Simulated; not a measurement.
# CaO6B2Ga, r2SCAN: a self-consistent calculation at fixed positions

Program: an electronic-structure code (development build), plane waves with its own PAW datasets. The cell is a known structure type with other elements put in, then strained and with its atoms displaced. It was generated, and needn't be a real material.

## Input

Lengths are in Å, energies in eV and positions fractional. Keys for the starting density, mixing and convergence are left out.

```yaml
crystal:
  lattice:
    - [2.342684, 4.175366, -0.016032]
    - [-2.470299, 4.249044, -0.01035]
    - [-2.434189, 1.423674, 5.282139]
  atoms:
    - { symbol: Ca, position: [0.987387, 0.004804, 0.00604] }
    - { symbol: O, position: [0.470884, 0.212954, 0.730448] }
    - { symbol: O, position: [0.318689, 0.727524, 0.739036] }
    - { symbol: O, position: [0.945482, 0.606962, 0.728866] }
    - { symbol: O, position: [0.533459, 0.788793, 0.2656] }
    - { symbol: O, position: [0.665318, 0.286525, 0.261721] }
    - { symbol: O, position: [0.050429, 0.405176, 0.268964] }
    - { symbol: B, position: [0.264189, 0.473779, 0.780921] }
    - { symbol: B, position: [0.724956, 0.521274, 0.226646] }
    - { symbol: Ga, position: [0.49227, 0.004444, 0.502985] }
kpoints:
  mp_grid: { grid: [5, 5, 4], shift: [0.5, 0.0, 0.0] }
magnetization:
  spin_polarized: false
scf:
  occupations: { method: gaussian, width: 0.0513 }
  lower_state_search: "off"
hamiltonian:
  pseudopotentials: { kind: paw }
  xc: r2scan
basis:
  ecutwfc: 500
```

## Result

- Free energy: -9342.4078 eV per cell, -934.2408 eV per atom (its zero depends on the PAW datasets)
- Energy extrapolated to zero smearing: -9342.3993 eV per cell
- Valence electrons: 65
- k-points at the start of the run: 51
- Spin: not polarised

Electrons near each atom are the smooth valence density's integral over a sphere (radii in Å: Ca 1.40, O 0.95, B 1.15, Ga 1.40). The spheres may overlap, only waves up to 11 Å⁻¹ are summed, and the values aren't ionic charges.

| Atom | Electrons |
|---|---|
| Ca 1 | 8.34 |
| O 2 | 5.95 |
| O 3 | 5.90 |
| O 4 | 5.94 |
| O 5 | 5.97 |
| O 6 | 5.99 |
| O 7 | 5.90 |
| B 8 | 6.18 |
| B 9 | 6.47 |
| Ga 10 | 12.50 |

Long-wave Fourier components of the smooth valence density, as its integral over the cell times exp(-iG·r), in electrons:

| h k l | d, Å | Re | Im |
|---|---|---|---|
| 0 0 1 | 5.284 | -6.01 | -0.14 |
| 0 1 1 | 4.089 | -8.68 | 0.74 |
| 1 1 0 | 4.076 | -7.75 | 0.52 |
| 1 0 0 | 3.986 | -8.91 | 0.08 |
| 0 1 0 | 3.736 | 5.67 | -0.15 |
| 1 1 1 | 3.709 | 5.05 | 0.10 |
| 1 0 -1 | 3.666 | 5.76 | 0.83 |
| 1 1 -1 | 2.895 | 25.3 | 0.60 |
| 0 1 2 | 2.892 | 23.4 | -1.59 |
| 1 0 1 | 2.850 | 22.9 | 0.83 |
| 0 0 2 | 2.642 | -12.9 | -0.89 |
| 0 1 -1 | 2.539 | 1.75 | -0.34 |
| 1 1 2 | 2.525 | 1.17 | -0.07 |
| 1 0 -2 | 2.520 | 1.07 | -0.07 |

This state isn't known to be the ground state.
